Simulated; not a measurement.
# RuO3Sr, PBE: a self-consistent calculation at fixed positions

Program: an electronic-structure code (development build), plane waves with its own PAW datasets. The cell is a known structure type with other elements put in, at an estimated volume. It was generated, and needn't be a real material.

## Input

Lengths are in Å, energies in eV and positions fractional. Keys for the starting density, mixing and convergence are left out.

```yaml
crystal:
  lattice:
    - [3.97963526, 0.0, 0.0]
    - [0.0, 3.97963526, 0.0]
    - [0.0, 0.0, 3.97963526]
  atoms:
    - { symbol: Ru, position: [0.0, 0.0, 0.0], spin: 2.0 }
    - { symbol: O, position: [0.5, 0.0, 0.0] }
    - { symbol: O, position: [0.0, 0.5, 0.0] }
    - { symbol: O, position: [0.0, 0.0, 0.5] }
    - { symbol: Sr, position: [0.5, 0.5, 0.5] }
kpoints:
  mp_grid: { grid: [5, 5, 5], shift: [0.5, 0.5, 0.5] }
magnetization:
  spin_polarized: true
scf:
  occupations: { method: fermi_dirac, width: 0.0614 }
hamiltonian:
  pseudopotentials: { kind: paw }
  xc: pbe
basis:
  ecutwfc: 420
```

## Result

- Free energy: -11126.5580 eV per cell, -2225.3116 eV per atom (its zero depends on the PAW datasets)
- Energy extrapolated to zero smearing: -11126.5387 eV per cell
- Valence electrons: 44
- k-points at the start of the run: 10
- Spin: collinear
- Total spin moment of the cell: about 1.1 μB

Electrons near each atom are the smooth valence density's integral over a sphere (radii in Å: Ru 1.40, O 0.95, Sr 1.40). The spheres may overlap, only waves up to 11 Å⁻¹ are summed, and the values aren't ionic charges. The spin moments are the program's own, from other spheres that don't overlap.

| Atom | Electrons | Spin moment, μB |
|---|---|---|
| Ru 1 | 15.70 | 0.59 |
| O 2 | 5.70 | 0.09 |
| O 3 | 5.70 | 0.09 |
| O 4 | 5.70 | 0.09 |
| Sr 5 | 8.01 | 0.01 |

Long-wave Fourier components of the smooth valence density, as its integral over the cell times exp(-iG·r), in electrons:

| h k l | d, Å | Re | Im |
|---|---|---|---|
| 0 0 1 | 3.980 | 10.6 | 0.00 |
| 0 1 0 | 3.980 | 10.6 | 0.00 |
| 1 0 0 | 3.980 | 10.6 | 0.00 |
| 0 1 1 | 2.814 | 8.88 | 0.00 |
| 0 1 -1 | 2.814 | 8.88 | 0.00 |
| 1 0 1 | 2.814 | 8.88 | 0.00 |
| 1 0 -1 | 2.814 | 8.88 | 0.00 |
| 1 1 0 | 2.814 | 8.88 | 0.00 |
| 1 -1 0 | 2.814 | 8.88 | 0.00 |
| 1 1 1 | 2.298 | -6.74 | 0.00 |
| 1 1 -1 | 2.298 | -6.74 | 0.00 |
| 1 -1 1 | 2.298 | -6.74 | 0.00 |
| 1 -1 -1 | 2.298 | -6.74 | 0.00 |
| 0 0 2 | 1.990 | 16.9 | 0.00 |

This state isn't known to be the ground state.
